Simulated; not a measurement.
# NiPbF6, PBEsol +U with spin-orbit coupling: a self-consistent calculation at fixed positions

Program: an electronic-structure code (development build), plane waves with its own PAW datasets. The cell is a known structure type with other elements put in, at an estimated volume. It was generated, and needn't be a real material.

## Input

Lengths are in Å, energies in eV and positions fractional. Keys for the starting density, mixing and convergence are left out.

```yaml
crystal:
  lattice:
    - [2.60007019, 4.50345092, 0.0]
    - [-2.60007019, 4.50345092, 0.0]
    - [-2.60007019, 1.50114729, 4.60913799]
  atoms:
    - { symbol: Ni, position: [0.0, 0.0, 0.0], spin: 2, spin_axis: [0.5, 0.86603, 0.0] }
    - { symbol: Pb, position: [0.5, 0.0, 0.5] }
    - { symbol: F, position: [0.239, 0.859, 0.76] }
    - { symbol: F, position: [0.902, 0.479, 0.76] }
    - { symbol: F, position: [0.619, 0.142, 0.76] }
    - { symbol: F, position: [0.761, 0.141, 0.24] }
    - { symbol: F, position: [0.098, 0.521, 0.24] }
    - { symbol: F, position: [0.381, 0.858, 0.24] }
kpoints:
  mp_grid: { grid: [4, 5, 4], shift: [0.5, 0.0, 0.0] }
magnetization:
  noncollinear: true
  spin_orbit: true
scf:
  occupations: { method: fermi_dirac }
hamiltonian:
  pseudopotentials: { kind: paw_fr }
  xc: pbesol
  hubbard:
    projectors: all-electron-ortho-atomic
    sites: [{ species: Ni, l: d, u_eff: 4.45 }]
basis:
  ecutwfc: 420
```

## Result

- Free energy: -22397.3184 eV per cell, -2799.6648 eV per atom (its zero depends on the PAW datasets)
- Energy extrapolated to zero smearing: -22397.3184 eV per cell
- Valence electrons: 74
- k-points at the start of the run: 40
- Spin: spinor wavefunctions
- Total spin moment of the cell: about (1.0, 1.7, 0.0) μB

Electrons near each atom are the smooth valence density's integral over a sphere (radii in Å: Ni 1.38, Pb 1.40, F 0.96). The spheres may overlap, only waves up to 11 Å⁻¹ are summed, and the values aren't ionic charges. The spin moments are the program's own, under a smooth weight round each atom that overlaps its neighbours', so an atom can show some of a neighbour's spin and they needn't add up to the total.

| Atom | Electrons | Spin moment (x, y, z), μB |
|---|---|---|
| Ni 1 | 17.89 | 0.85, 1.48, 0.00 |
| Pb 2 | 12.13 | 0.01, 0.02, 0.00 |
| F 3 | 6.69 | 0.05, 0.09, 0.00 |
| F 4 | 6.69 | 0.05, 0.09, 0.00 |
| F 5 | 6.69 | 0.05, 0.09, 0.00 |
| F 6 | 6.69 | 0.05, 0.09, 0.00 |
| F 7 | 6.69 | 0.05, 0.09, 0.00 |
| F 8 | 6.69 | 0.05, 0.09, 0.00 |

Eigenvalues of the Hubbard occupation matrices (spin and orbital together):

- Ni 1 3d: 0.12 0.12 0.98 0.98 0.99 0.99 1.00 1.00 1.00 1.00

Long-wave Fourier components of the smooth valence density, as its integral over the cell times exp(-iG·r), in electrons:

| h k l | d, Å | Re | Im |
|---|---|---|---|
| 0 0 1 | 4.609 | 7.79 | 0.00 |
| 0 1 1 | 4.282 | 7.43 | 0.00 |
| 1 0 0 | 4.282 | 7.43 | 0.00 |
| 1 1 0 | 4.282 | 7.43 | 0.00 |
| 1 0 -1 | 3.773 | 26.6 | 0.00 |
| 0 1 0 | 3.773 | 26.6 | 0.00 |
| 1 1 1 | 3.773 | 26.6 | 0.00 |
| 1 1 -1 | 2.742 | 16.9 | 0.00 |
| 0 1 2 | 2.742 | 16.9 | 0.00 |
| 1 0 1 | 2.742 | 16.9 | 0.00 |
| 1 -1 -1 | 2.600 | 4.33 | 0.00 |
| 1 2 1 | 2.600 | 4.33 | 0.00 |
| 2 1 0 | 2.600 | 4.33 | 0.00 |
| 1 0 -2 | 2.357 | 5.03 | 0.00 |

This state isn't known to be the ground state.
